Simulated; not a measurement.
# Cd2Ge2In2As, a composed functional: a self-consistent calculation at fixed positions

Program: an electronic-structure code (development build), plane waves with its own PAW datasets. The cell is a crystal's, with a point defect. It was generated, and needn't be a real material.

## Input

Lengths are in Å, energies in eV and positions fractional. Keys for the starting density, mixing and convergence are left out.

```yaml
crystal:
  lattice:
    - [-7.284011, 3.577724, 3.48262]
    - [3.613751, -0.095698, 3.52181]
    - [3.581553, 3.520318, -0.0635]
  atoms:
    - { symbol: Cd, position: [0.24283, 0.763067, 0.734629] }
    - { symbol: Cd, position: [0.753065, 0.235759, 0.286441] }
    - { symbol: Ge, position: [0.962492, 0.028261, 0.947297] }
    - { symbol: Ge, position: [0.493069, 0.477075, 0.494291] }
    - { symbol: In, position: [0.131406, 0.278331, 0.458426] }
    - { symbol: In, position: [0.609869, 0.83648, 0.903999] }
    - { symbol: As, position: [0.334891, 0.091186, 0.16692] }
kpoints:
  mp_grid: { grid: [3, 4, 4], shift: [0.5, 0.0, 0.5] }
magnetization:
  spin_polarized: false
scf:
  occupations: { method: fermi_dirac }
  lower_state_search: "off"
hamiltonian:
  pseudopotentials: { kind: paw }
  xc: { exchange: r2scan, correlation: pbesol }
basis:
  ecutwfc: 500
```

## Result

- Free energy: -41278.8679 eV per cell, -5896.9811 eV per atom (its zero depends on the PAW datasets)
- Energy extrapolated to zero smearing: -41278.8142 eV per cell
- Valence electrons: 109
- k-points at the start of the run: 24
- Spin: not polarised

Electrons near each atom are the smooth valence density's integral over a sphere (radii in Å: Cd 1.40, Ge 1.40, In 1.40, As 1.40). The spheres may overlap, only waves up to 11 Å⁻¹ are summed, and the values aren't ionic charges.

| Atom | Electrons |
|---|---|
| Cd 1 | 18.74 |
| Cd 2 | 18.60 |
| Ge 3 | 12.60 |
| Ge 4 | 12.59 |
| In 5 | 11.43 |
| In 6 | 11.37 |
| As 7 | 13.82 |

Long-wave Fourier components of the smooth valence density, as its integral over the cell times exp(-iG·r), in electrons:

| h k l | d, Å | Re | Im |
|---|---|---|---|
| 1 0 0 | 8.216 | -7.39 | -10.8 |
| 0 1 0 | 4.308 | 16.2 | -11.4 |
| 0 0 1 | 4.308 | -1.17 | -3.86 |
| 1 -1 -1 | 4.304 | 11.2 | -1.91 |
| 1 -1 0 | 4.189 | -2.64 | 8.10 |
| 1 0 -1 | 4.140 | -10.2 | 3.58 |
| 2 0 0 | 4.108 | -15.3 | -2.95 |
| 0 1 1 | 4.041 | -11.4 | 12.5 |
| 2 -1 -1 | 3.619 | 23.7 | -0.63 |
| 1 0 1 | 3.557 | 21.5 | 10.5 |
| 1 1 0 | 3.526 | 25.1 | -9.36 |
| 2 -1 0 | 3.339 | -13.7 | 7.00 |
| 2 0 -1 | 3.289 | -8.42 | 1.54 |
| 1 1 1 | 3.192 | -11.6 | 6.91 |

This state isn't known to be the ground state.
